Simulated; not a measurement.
# Ru2Sn8Mg2, PBE: a self-consistent calculation at fixed positions

Program: an electronic-structure code (development build), plane waves with its own PAW datasets. The cell is strained, with displaced atoms. It was generated, and needn't be a real material.

## Input

Lengths are in Å, energies in eV and positions fractional. Keys for the starting density, mixing and convergence are left out.

```yaml
crystal:
  lattice:
    - [0.003718, 6.761589, -0.022079]
    - [6.764636, 0.003718, 0.020265]
    - [3.367385, 3.400947, -5.598775]
  atoms:
    - { symbol: Ru, position: [0.24772, 0.251196, 0.500469] }
    - { symbol: Ru, position: [0.747319, 0.751656, 0.497016] }
    - { symbol: Sn, position: [0.709964, 0.511551, 0.285943] }
    - { symbol: Sn, position: [0.520416, 0.021859, 0.270491] }
    - { symbol: Sn, position: [0.004056, 0.194201, 0.287357] }
    - { symbol: Sn, position: [0.20755, 0.701413, 0.286487] }
    - { symbol: Sn, position: [0.797895, 0.304073, 0.720252] }
    - { symbol: Sn, position: [0.979096, 0.784036, 0.728545] }
    - { symbol: Sn, position: [0.485481, 0.981658, 0.725615] }
    - { symbol: Sn, position: [0.287866, 0.490134, 0.723886] }
    - { symbol: Mg, position: [0.998335, 0.998521, 0.996766] }
    - { symbol: Mg, position: [0.495972, 0.501198, 0.994225] }
kpoints:
  mp_grid: { grid: [3, 3, 3], shift: [0.0, 0.0, 0.5] }
magnetization:
  spin_polarized: false
scf:
  occupations: { method: fermi_dirac, width: 0.0841 }
  lower_state_search: "off"
hamiltonian:
  pseudopotentials: { kind: paw }
  xc: pbe
basis:
  ecutwfc: 420
```

## Result

- Free energy: -63800.7469 eV per cell, -5316.7289 eV per atom (its zero depends on the PAW datasets)
- Energy extrapolated to zero smearing: -63800.7198 eV per cell
- Valence electrons: 164
- k-points at the start of the run: 14
- Spin: not polarised

Electrons near each atom are the smooth valence density's integral over a sphere (radii in Å: Ru 1.40, Sn 1.40, Mg 1.40). The spheres may overlap, only waves up to 11 Å⁻¹ are summed, and the values aren't ionic charges.

| Atom | Electrons |
|---|---|
| Ru 1 | 15.12 |
| Ru 2 | 15.19 |
| Sn 3 | 12.31 |
| Sn 4 | 12.30 |
| Sn 5 | 12.32 |
| Sn 6 | 12.32 |
| Sn 7 | 12.33 |
| Sn 8 | 12.31 |
| Sn 9 | 12.30 |
| Sn 10 | 12.32 |
| Mg 11 | 9.07 |
| Mg 12 | 9.07 |

Long-wave Fourier components of the smooth valence density, as its integral over the cell times exp(-iG·r), in electrons:

| h k l | d, Å | Re | Im |
|---|---|---|---|
| 0 1 0 | 5.805 | -1.01 | 0.58 |
| 1 0 1 | 5.805 | 0.12 | 0.02 |
| 0 1 1 | 5.774 | 0.09 | -1.54 |
| 1 0 0 | 5.771 | 0.89 | 1.38 |
| 0 0 1 | 5.598 | -26.9 | 0.69 |
| 1 1 1 | 4.785 | 15.6 | -0.35 |
| 1 -1 0 | 4.779 | 13.5 | 1.05 |
| 1 -1 1 | 3.651 | -2.99 | -0.82 |
| 1 1 2 | 3.638 | -2.30 | 1.81 |
| 1 1 0 | 3.636 | -2.99 | 0.61 |
| 1 -1 -1 | 3.619 | -3.18 | -0.48 |
| 0 2 1 | 3.382 | 9.61 | 0.38 |
| 2 0 1 | 3.381 | 12.6 | 2.06 |
| 1 0 2 | 3.276 | -0.26 | 0.49 |

This state isn't known to be the ground state.
